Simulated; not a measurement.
# I, r2SCAN: a self-consistent calculation at fixed positions

Program: an electronic-structure code (development build), plane waves with its own PAW datasets. The system is an isolated atom, molecule or cluster in a periodic box.

## Input

Lengths are in Å, energies in eV and positions fractional. Keys for the starting density, mixing and convergence are left out.

```yaml
crystal:
  lattice:
    - [7.17387, 0.0, 0.0]
    - [0.0, 7.456465, 0.0]
    - [0.0, 0.0, 7.335616]
  atoms:
    - { symbol: I, position: [0.5, 0.5, 0.5], spin: 1.0 }
kpoints:
  mp_grid: { grid: [1, 1, 1], shift: [0.0, 0.0, 0.0] }
magnetization:
  spin_polarized: true
scf:
  occupations: { method: fermi_dirac, width: 0.0103 }
hamiltonian:
  pseudopotentials: { kind: paw }
  xc: r2scan
basis:
  ecutwfc: 500
```

## Result

- Free energy: -7526.7387 eV per cell, -7526.7387 eV per atom (its zero depends on the PAW datasets)
- Energy extrapolated to zero smearing: -7526.7387 eV per cell
- Valence electrons: 17
- k-points at the start of the run: 1 (the crystal's symmetry wasn't imposed)
- Spin: collinear
- Total spin moment of the cell: about 1.0 μB

Electrons near each atom are the smooth valence density's integral over a sphere (radii in Å: I 1.40). The spheres may overlap, only waves up to 11 Å⁻¹ are summed, and the values aren't ionic charges. The spin moments are the program's own, from other spheres that don't overlap.

| Atom | Electrons | Spin moment, μB |
|---|---|---|
| I 1 | 14.89 | 1.00 |

Long-wave Fourier components of the smooth valence density, as its integral over the cell times exp(-iG·r), in electrons:

| h k l | d, Å | Re | Im |
|---|---|---|---|
| 0 1 0 | 7.457 | -15.3 | 0.00 |
| 0 0 1 | 7.336 | -15.3 | 0.00 |
| 1 0 0 | 7.174 | -15.3 | 0.00 |
| 0 1 1 | 5.229 | 13.8 | 0.00 |
| 0 1 -1 | 5.229 | 14.0 | 0.00 |
| 1 1 0 | 5.170 | 14.0 | 0.00 |
| 1 -1 0 | 5.170 | 13.8 | 0.00 |
| 1 0 1 | 5.129 | 13.7 | 0.00 |
| 1 0 -1 | 5.129 | 14.0 | 0.00 |
| 1 1 1 | 4.226 | -12.6 | 0.00 |
| 1 1 -1 | 4.226 | -13.0 | 0.00 |
| 1 -1 1 | 4.226 | -12.6 | 0.00 |
| 1 -1 -1 | 4.226 | -12.7 | 0.00 |
| 0 2 0 | 3.728 | 11.7 | 0.00 |

This state isn't known to be the ground state.
